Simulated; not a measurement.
# SiB2C3, r2SCAN: a self-consistent calculation at fixed positions

Program: an electronic-structure code (development build), plane waves with its own PAW datasets. The cell is a known structure type with other elements put in, then strained and with its atoms displaced. It was generated, and needn't be a real material.

## Input

Lengths are in Å, energies in eV and positions fractional. Keys for the starting density, mixing and convergence are left out.

```yaml
crystal:
  lattice:
    - [4.595008, 0.015765, 0.016251]
    - [-2.283851, 3.975889, 0.003662]
    - [0.008757, 0.007334, 2.52693]
  atoms:
    - { symbol: Si, position: [0.988997, 0.007567, 0.035346] }
    - { symbol: B, position: [0.321169, 0.655095, 0.995466] }
    - { symbol: B, position: [0.658265, 0.311987, 0.009128] }
    - { symbol: C, position: [0.489426, 0.990622, 0.493159] }
    - { symbol: C, position: [0.51326, 0.512395, 0.54697] }
    - { symbol: C, position: [0.980341, 0.499989, 0.506614] }
kpoints:
  mp_grid: { grid: [5, 5, 7], shift: [0.0, 0.0, 0.0] }
magnetization:
  spin_polarized: false
scf:
  occupations: { method: gaussian, width: 0.0272 }
  lower_state_search: "off"
hamiltonian:
  pseudopotentials: { kind: paw }
  xc: r2scan
basis:
  ecutwfc: 500
```

## Result

- Free energy: -1692.6708 eV per cell, -282.1118 eV per atom (its zero depends on the PAW datasets)
- Energy extrapolated to zero smearing: -1692.6703 eV per cell
- Valence electrons: 22
- k-points at the start of the run: 88
- Spin: not polarised

Electrons near each atom are the smooth valence density's integral over a sphere (radii in Å: Si 1.40, B 1.15, C 1.06). The spheres may overlap, only waves up to 11 Å⁻¹ are summed, and the values aren't ionic charges.

| Atom | Electrons |
|---|---|
| Si 1 | 3.26 |
| B 2 | 3.26 |
| B 3 | 3.36 |
| C 4 | 3.83 |
| C 5 | 3.77 |
| C 6 | 3.80 |

Long-wave Fourier components of the smooth valence density, as its integral over the cell times exp(-iG·r), in electrons:

| h k l | d, Å | Re | Im |
|---|---|---|---|
| 1 0 0 | 3.992 | -2.87 | 0.41 |
| 0 1 0 | 3.984 | -2.78 | 0.10 |
| 1 -1 0 | 3.969 | -3.02 | -0.10 |
| 0 0 1 | 2.527 | -3.11 | 0.43 |
| 1 1 0 | 2.306 | 0.22 | -0.40 |
| 2 -1 0 | 2.297 | 0.29 | -0.05 |
| 1 -2 0 | 2.293 | 0.19 | -0.02 |
| 1 0 1 | 2.144 | 0.82 | -0.50 |
| 0 1 1 | 2.139 | 0.70 | -0.81 |
| 1 -1 1 | 2.135 | 0.78 | 0.62 |
| 1 -1 -1 | 2.128 | 0.89 | -0.20 |
| 0 1 -1 | 2.128 | 0.88 | 0.30 |
| 1 0 -1 | 2.127 | 0.75 | 0.09 |
| 2 0 0 | 1.996 | 3.09 | 0.21 |

This state isn't known to be the ground state.
